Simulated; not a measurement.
# EuKS2, PBE: a self-consistent calculation at fixed positions

Program: an electronic-structure code (development build), plane waves with its own PAW datasets. The cell is strained, with displaced atoms. It was generated, and needn't be a real material.

## Input

Lengths are in Å, energies in eV and positions fractional. Keys for the starting density, mixing and convergence are left out.

```yaml
crystal:
  lattice:
    - [4.078803, 0.013074, 0.020445]
    - [-2.028079, 3.515447, 0.01023]
    - [-1.999339, 1.209374, 7.129955]
  atoms:
    - { symbol: Eu, position: [0.485961, 0.479065, 0.496326] }
    - { symbol: K, position: [0.006814, 0.011589, 0.00702] }
    - { symbol: S, position: [0.232727, 0.764623, 0.702579] }
    - { symbol: S, position: [0.770276, 0.243791, 0.299765] }
kpoints:
  mp_grid: { grid: [5, 5, 3], shift: [0.5, 0.0, 0.5] }
magnetization:
  spin_polarized: false
scf:
  occupations: { method: fermi_dirac }
  lower_state_search: "off"
hamiltonian:
  pseudopotentials: { kind: paw }
  xc: pbe
basis:
  ecutwfc: 420
```

## Result

- Free energy: -12108.8504 eV per cell, -3027.2126 eV per atom (its zero depends on the PAW datasets)
- Energy extrapolated to zero smearing: -12108.4487 eV per cell
- Valence electrons: 38
- k-points at the start of the run: 38
- Spin: not polarised

Electrons near each atom are the smooth valence density's integral over a sphere (radii in Å: Eu 1.40, K 1.40, S 1.32). The spheres may overlap, only waves up to 11 Å⁻¹ are summed, and the values aren't ionic charges.

| Atom | Electrons |
|---|---|
| Eu 1 | 14.77 |
| K 2 | 7.87 |
| S 3 | 5.37 |
| S 4 | 5.41 |

Long-wave Fourier components of the smooth valence density, as its integral over the cell times exp(-iG·r), in electrons:

| h k l | d, Å | Re | Im |
|---|---|---|---|
| 0 0 1 | 7.133 | -10.3 | -0.66 |
| 0 0 2 | 3.566 | 11.1 | 0.09 |
| 1 0 0 | 3.500 | -4.25 | -1.21 |
| 1 -1 -1 | 3.472 | -4.22 | 1.16 |
| 0 1 0 | 3.469 | -4.53 | -1.85 |
| 0 1 1 | 3.357 | 9.69 | 1.20 |
| 1 -1 0 | 3.346 | 9.75 | -0.40 |
| 1 0 -1 | 3.346 | 9.74 | 0.71 |
| 1 0 1 | 2.972 | 19.3 | 0.54 |
| 1 -1 -2 | 2.937 | 19.0 | -0.10 |
| 0 1 -1 | 2.926 | 19.1 | 0.77 |
| 0 1 2 | 2.735 | -1.78 | -2.41 |
| 1 -1 1 | 2.722 | -2.07 | 0.14 |
| 1 0 -2 | 2.708 | -2.05 | -0.16 |

This state isn't known to be the ground state.
